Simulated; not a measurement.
# Ba4As2, LDA: a self-consistent calculation at fixed positions

Program: an electronic-structure code (development build), plane waves with its own PAW datasets. The cell is strained, with displaced atoms. It was generated, and needn't be a real material.

## Input

Lengths are in Å, energies in eV and positions fractional. Keys for the starting density, mixing and convergence are left out.

```yaml
crystal:
  lattice:
    - [-0.033966, 5.076026, -0.076206]
    - [5.2131, -0.033966, -0.123075]
    - [2.797811, 2.649971, -9.011398]
  atoms:
    - { symbol: Ba, position: [0.492439, 0.002316, 0.996216] }
    - { symbol: Ba, position: [0.007142, 0.511494, 0.992872] }
    - { symbol: Ba, position: [0.334237, 0.328636, 0.354998] }
    - { symbol: Ba, position: [0.673855, 0.66393, 0.653787] }
    - { symbol: As, position: [0.159007, 0.141586, 0.720872] }
    - { symbol: As, position: [0.86747, 0.874809, 0.269466] }
kpoints:
  mp_grid: { grid: [4, 4, 2], shift: [0.5, 0.5, 0.5] }
magnetization:
  spin_polarized: false
scf:
  occupations: { method: fermi_dirac, width: 0.148 }
  lower_state_search: "off"
hamiltonian:
  pseudopotentials: { kind: paw }
  xc: lda
basis:
  ecutwfc: 420
```

## Result

- Free energy: -32670.7891 eV per cell, -5445.1315 eV per atom (its zero depends on the PAW datasets)
- Energy extrapolated to zero smearing: -32670.6642 eV per cell
- Valence electrons: 70
- k-points at the start of the run: 16
- Spin: not polarised

Electrons near each atom are the smooth valence density's integral over a sphere (radii in Å: Ba 1.40, As 1.40). The spheres may overlap, only waves up to 11 Å⁻¹ are summed, and the values aren't ionic charges.

| Atom | Electrons |
|---|---|
| Ba 1 | 7.41 |
| Ba 2 | 7.41 |
| Ba 3 | 7.33 |
| Ba 4 | 7.33 |
| As 5 | 13.95 |
| As 6 | 13.91 |

Long-wave Fourier components of the smooth valence density, as its integral over the cell times exp(-iG·r), in electrons:

| h k l | d, Å | Re | Im |
|---|---|---|---|
| 0 0 1 | 8.901 | 2.77 | 0.73 |
| 0 1 1 | 5.064 | 11.2 | -0.09 |
| 0 1 0 | 4.936 | 10.9 | -0.67 |
| 1 0 1 | 4.919 | 12.5 | -1.13 |
| 1 0 0 | 4.842 | 9.47 | -1.74 |
| 0 0 2 | 4.451 | -15.6 | -0.44 |
| 0 1 2 | 4.010 | -10.6 | -0.43 |
| 1 0 2 | 3.915 | -9.59 | -0.62 |
| 0 1 -1 | 3.826 | -9.81 | 2.49 |
| 1 0 -1 | 3.801 | -10.7 | 1.78 |
| 1 -1 0 | 3.661 | 22.9 | -1.59 |
| 1 1 1 | 3.609 | 22.6 | -2.56 |
| 1 1 2 | 3.409 | -16.5 | 0.30 |
| 1 -1 -1 | 3.399 | -18.3 | 0.31 |

This state isn't known to be the ground state.
